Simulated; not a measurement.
# Sn5Au5Mg5, a composed functional: a self-consistent calculation at fixed positions

Program: an electronic-structure code (development build), plane waves with its own PAW datasets. The cell is a slab in vacuum. It was generated, and needn't be a real material.

## Input

Lengths are in Å, energies in eV and positions fractional. Keys for the starting density, mixing and convergence are left out.

```yaml
crystal:
  lattice:
    - [4.553203, 0.0, 0.0]
    - [2.349306, 3.90051, 0.0]
    - [0.0, 0.0, 33.33731089]
  atoms:
    - { symbol: Sn, position: [0.106156, 0.108064, 0.25496958] }
    - { symbol: Sn, position: [0.424449, 0.382249, 0.36491793] }
    - { symbol: Sn, position: [0.693132, 0.725867, 0.4723403] }
    - { symbol: Sn, position: [0.039465, 0.030337, 0.58508198] }
    - { symbol: Sn, position: [0.362756, 0.323906, 0.69671282] }
    - { symbol: Au, position: [0.418389, 0.420811, 0.28032835] }
    - { symbol: Au, position: [0.737572, 0.749731, 0.38439836] }
    - { symbol: Au, position: [0.042814, 0.038934, 0.50008912] }
    - { symbol: Au, position: [0.369622, 0.344257, 0.60845581] }
    - { symbol: Au, position: [0.692867, 0.660279, 0.71694943] }
    - { symbol: Mg, position: [0.713487, 0.759801, 0.31230184] }
    - { symbol: Mg, position: [0.090614, 0.01158, 0.41456424] }
    - { symbol: Mg, position: [0.374393, 0.330504, 0.52466292] }
    - { symbol: Mg, position: [0.678942, 0.711267, 0.63921582] }
    - { symbol: Mg, position: [0.046864, 0.96985, 0.74503043] }
kpoints:
  mp_grid: { grid: [5, 5, 1], shift: [0.5, 0.5, 0.0] }
magnetization:
  spin_polarized: false
scf:
  occupations: { method: fermi_dirac, width: 0.0105 }
  lower_state_search: "off"
hamiltonian:
  pseudopotentials: { kind: paw }
  xc: { exchange: r2scan, correlation: pbe }
efield:
  axis: 3
  dipole_correction: true
basis:
  ecutwfc: 500
```

## Result

- Free energy: -105634.8479 eV per cell, -7042.3232 eV per atom (its zero depends on the PAW datasets)
- Energy extrapolated to zero smearing: -105634.8465 eV per cell
- Valence electrons: 215
- k-points at the start of the run: 13
- Spin: not polarised

Electrons near each atom are the smooth valence density's integral over a sphere (radii in Å: Sn 1.40, Au 1.40, Mg 1.40). The spheres may overlap, only waves up to 11 Å⁻¹ are summed, and the values aren't ionic charges.

| Atom | Electrons |
|---|---|
| Sn 1 | 12.18 |
| Sn 2 | 12.38 |
| Sn 3 | 12.29 |
| Sn 4 | 12.31 |
| Sn 5 | 12.34 |
| Au 6 | 17.99 |
| Au 7 | 18.17 |
| Au 8 | 18.05 |
| Au 9 | 18.05 |
| Au 10 | 18.07 |
| Mg 11 | 9.13 |
| Mg 12 | 8.95 |
| Mg 13 | 8.97 |
| Mg 14 | 8.98 |
| Mg 15 | 8.84 |

Long-wave Fourier components of the smooth valence density, as its integral over the cell times exp(-iG·r), in electrons:

| h k l | d, Å | Re | Im |
|---|---|---|---|
| 0 0 1 | 33.337 | -124 | -2.40 |
| 0 0 2 | 16.669 | -20.8 | 0.50 |
| 0 0 3 | 11.112 | 43.4 | 0.74 |
| 0 0 4 | 8.334 | 18.4 | 0.43 |
| 0 0 5 | 6.668 | -25.0 | 2.33 |
| 0 0 6 | 5.556 | -20.3 | -6.81 |
| 0 0 7 | 4.763 | 13.4 | 1.30 |
| 0 0 8 | 4.167 | 49.4 | 12.4 |
| 1 1 0 | 3.964 | -5.98 | 1.92 |
| 1 1 1 | 3.936 | 7.49 | -7.07 |
| 1 1 -1 | 3.936 | 0.74 | 1.12 |
| 0 1 0 | 3.901 | 0.19 | -0.01 |
| 1 0 0 | 3.900 | -12.6 | -2.20 |
| 0 1 1 | 3.874 | -7.72 | -0.58 |

This state isn't known to be the ground state.
